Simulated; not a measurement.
# PtSb2Cl6, r2SCAN: a self-consistent calculation at fixed positions

Program: an electronic-structure code (development build), plane waves with its own PAW datasets. The cell is a known structure type with other elements put in, then strained and with its atoms displaced. It was generated, and needn't be a real material.

## Input

Lengths are in Å, energies in eV and positions fractional. Keys for the starting density, mixing and convergence are left out.

```yaml
crystal:
  lattice:
    - [-0.00441, 4.924377, 4.910484]
    - [5.092548, -0.205154, 5.111228]
    - [4.75893, 4.791503, 0.128464]
  atoms:
    - { symbol: Pt, position: [0.99043, 0.010158, 0.004595] }
    - { symbol: Sb, position: [0.236998, 0.246649, 0.257457] }
    - { symbol: Sb, position: [0.755592, 0.732036, 0.739054] }
    - { symbol: Cl, position: [0.743205, 0.25412, 0.233082] }
    - { symbol: Cl, position: [0.242195, 0.754766, 0.234139] }
    - { symbol: Cl, position: [0.240278, 0.777023, 0.741605] }
    - { symbol: Cl, position: [0.76524, 0.257768, 0.75152] }
    - { symbol: Cl, position: [0.235201, 0.239789, 0.772701] }
    - { symbol: Cl, position: [0.777731, 0.752158, 0.228066] }
kpoints:
  mp_grid: { grid: [3, 3, 4], shift: [0.0, 0.0, 0.0] }
magnetization:
  spin_polarized: false
scf:
  occupations: { method: fermi_dirac }
  lower_state_search: "off"
hamiltonian:
  pseudopotentials: { kind: paw }
  xc: r2scan
basis:
  ecutwfc: 500
```

## Result

- Free energy: -32037.1956 eV per cell, -3559.6884 eV per atom (its zero depends on the PAW datasets)
- Energy extrapolated to zero smearing: -32037.0324 eV per cell
- Valence electrons: 90
- k-points at the start of the run: 19
- Spin: not polarised

Electrons near each atom are the smooth valence density's integral over a sphere (radii in Å: Pt 1.40, Sb 1.40, Cl 1.28). The spheres may overlap, only waves up to 11 Å⁻¹ are summed, and the values aren't ionic charges.

| Atom | Electrons |
|---|---|
| Pt 1 | 17.04 |
| Sb 2 | 12.62 |
| Sb 3 | 12.61 |
| Cl 4 | 6.18 |
| Cl 5 | 6.15 |
| Cl 6 | 6.14 |
| Cl 7 | 6.16 |
| Cl 8 | 6.18 |
| Cl 9 | 6.18 |

Long-wave Fourier components of the smooth valence density, as its integral over the cell times exp(-iG·r), in electrons:

| h k l | d, Å | Re | Im |
|---|---|---|---|
| 0 1 0 | 5.994 | 15.5 | -1.12 |
| 1 0 0 | 5.679 | 19.2 | 0.85 |
| 1 1 1 | 5.673 | 19.3 | -0.39 |
| 0 0 1 | 5.477 | 16.2 | -0.41 |
| 1 0 1 | 4.952 | 1.85 | 0.37 |
| 1 1 0 | 4.938 | 2.05 | -3.17 |
| 0 1 1 | 4.911 | 1.93 | -2.66 |
| 1 -1 0 | 3.611 | 23.3 | -1.30 |
| 1 2 1 | 3.603 | 23.1 | 2.12 |
| 0 1 -1 | 3.516 | 23.3 | -0.32 |
| 2 1 1 | 3.477 | 23.2 | 4.26 |
| 1 1 2 | 3.375 | 22.8 | 0.11 |
| 1 0 -1 | 3.373 | 22.9 | 1.26 |
| 0 2 1 | 3.082 | 11.3 | -1.17 |

This state isn't known to be the ground state.
